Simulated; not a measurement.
# Bi3Y3Ge2Ni, PBE with spin-orbit coupling: a self-consistent calculation at fixed positions

Program: an electronic-structure code (development build), plane waves with its own PAW datasets. The cell is a known structure type with other elements put in, then strained and with its atoms displaced. It was generated, and needn't be a real material.

## Input

Lengths are in Å, energies in eV and positions fractional. Keys for the starting density, mixing and convergence are left out.

```yaml
crystal:
  lattice:
    - [3.853578, 6.382944, 0.155874]
    - [-3.841318, 6.375865, 0.195632]
    - [-0.023784, 0.121404, 4.593131]
  atoms:
    - { symbol: Bi, position: [0.273779, 0.749632, 0.441281] }
    - { symbol: Bi, position: [0.784935, 0.012238, 0.51779] }
    - { symbol: Bi, position: [0.021372, 0.204816, 0.523574] }
    - { symbol: "Y", position: [0.611133, 0.424699, 0.927902] }
    - { symbol: "Y", position: [0.431123, 0.992973, 0.987456] }
    - { symbol: "Y", position: [0.996311, 0.639913, 0.993472] }
    - { symbol: Ge, position: [0.305114, 0.343429, 0.520639] }
    - { symbol: Ge, position: [0.702217, 0.63016, 0.538382] }
    - { symbol: Ni, position: [0.998862, 0.956643, 0.919527] }
kpoints:
  mp_grid: { grid: [3, 3, 4], shift: [0.0, 0.5, 0.5] }
magnetization:
  noncollinear: true
  spin_orbit: true
scf:
  occupations: { method: fermi_dirac }
hamiltonian:
  pseudopotentials: { kind: paw_fr }
  xc: pbe
basis:
  ecutwfc: 420
```

## Result

- Free energy: -63294.1982 eV per cell, -7032.6887 eV per atom (its zero depends on the PAW datasets)
- Energy extrapolated to zero smearing: -63294.1110 eV per cell
- Valence electrons: 124
- k-points at the start of the run: 18
- Spin: spinor wavefunctions, with every site's spin moment under 0.01 μB

Electrons near each atom are the smooth valence density's integral over a sphere (radii in Å: Bi 1.40, Y 1.40, Ge 1.40, Ni 1.38). The spheres may overlap, only waves up to 11 Å⁻¹ are summed, and the values aren't ionic charges.

| Atom | Electrons |
|---|---|
| Bi 1 | 12.99 |
| Bi 2 | 13.12 |
| Bi 3 | 13.09 |
| Y 4 | 8.90 |
| Y 5 | 8.76 |
| Y 6 | 8.97 |
| Ge 7 | 12.85 |
| Ge 8 | 13.00 |
| Ni 9 | 17.89 |

Long-wave Fourier components of the smooth valence density, as its integral over the cell times exp(-iG·r), in electrons:

| h k l | d, Å | Re | Im |
|---|---|---|---|
| 1 0 0 | 6.594 | 16.3 | 0.69 |
| 0 1 0 | 6.580 | 12.0 | 6.06 |
| 1 1 0 | 6.372 | 15.4 | 2.20 |
| 0 0 1 | 4.588 | -19.6 | 15.2 |
| 1 -1 0 | 3.847 | 23.2 | 0.26 |
| 0 1 1 | 3.830 | 14.0 | 12.2 |
| 1 1 1 | 3.822 | 6.27 | 10.6 |
| 1 0 1 | 3.800 | -1.52 | 7.97 |
| 1 0 -1 | 3.733 | 13.0 | -3.64 |
| 2 1 0 | 3.723 | 19.9 | 5.97 |
| 1 2 0 | 3.716 | 17.3 | 14.3 |
| 0 1 -1 | 3.700 | 7.31 | 4.66 |
| 1 1 -1 | 3.631 | 7.13 | 2.21 |
| 2 0 0 | 3.297 | 0.60 | 3.85 |

This state isn't known to be the ground state.
